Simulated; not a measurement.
# KBr, PBE: a self-consistent calculation at fixed positions

Program: an electronic-structure code (development build), plane waves with its own PAW datasets. The cell is a known structure type with other elements put in, then strained and with its atoms displaced. It was generated, and needn't be a real material.

## Input

Lengths are in Å, energies in eV and positions fractional. Keys for the starting density, mixing and convergence are left out.

```yaml
crystal:
  lattice:
    - [0.012768, 3.25843, 3.25792]
    - [3.30855, -0.013206, 3.283893]
    - [3.291761, 3.267616, 0.003582]
  atoms:
    - { symbol: K, position: [0.004467, 0.932162, 0.01261] }
    - { symbol: Br, position: [0.507898, 0.45774, 0.502734] }
kpoints:
  mp_grid: { grid: [5, 5, 5], shift: [0.0, 0.5, 0.5] }
magnetization:
  spin_polarized: false
scf:
  occupations: { method: fermi_dirac }
  lower_state_search: "off"
hamiltonian:
  pseudopotentials: { kind: paw }
  xc: pbe
basis:
  ecutwfc: 420
```

## Result

- Free energy: -4324.4795 eV per cell, -2162.2398 eV per atom (its zero depends on the PAW datasets)
- Energy extrapolated to zero smearing: -4324.4795 eV per cell
- Valence electrons: 16
- k-points at the start of the run: 63
- Spin: not polarised

Electrons near each atom are the smooth valence density's integral over a sphere (radii in Å: K 1.40, Br 1.40). The spheres may overlap, only waves up to 11 Å⁻¹ are summed, and the values aren't ionic charges.

| Atom | Electrons |
|---|---|
| K 1 | 7.83 |
| Br 2 | 6.12 |

Long-wave Fourier components of the smooth valence density, as its integral over the cell times exp(-iG·r), in electrons:

| h k l | d, Å | Re | Im |
|---|---|---|---|
| 0 1 0 | 3.806 | 1.49 | 1.41 |
| 1 1 1 | 3.785 | 1.67 | 1.08 |
| 0 0 1 | 3.780 | 1.88 | -0.41 |
| 1 0 0 | 3.766 | 1.90 | 0.04 |
| 0 1 1 | 3.294 | 8.46 | 2.70 |
| 1 0 1 | 3.270 | 8.78 | -0.81 |
| 1 1 0 | 3.269 | 8.31 | 2.83 |
| 1 2 1 | 2.331 | 4.11 | 3.23 |
| 1 -1 0 | 2.322 | 4.77 | -2.11 |
| 0 1 -1 | 2.320 | 4.69 | 2.23 |
| 1 1 2 | 2.319 | 5.08 | 1.16 |
| 1 0 -1 | 2.310 | 5.17 | 0.14 |
| 2 1 1 | 2.304 | 4.97 | 1.28 |
| 0 2 1 | 1.990 | 1.48 | 1.70 |

This state isn't known to be the ground state.
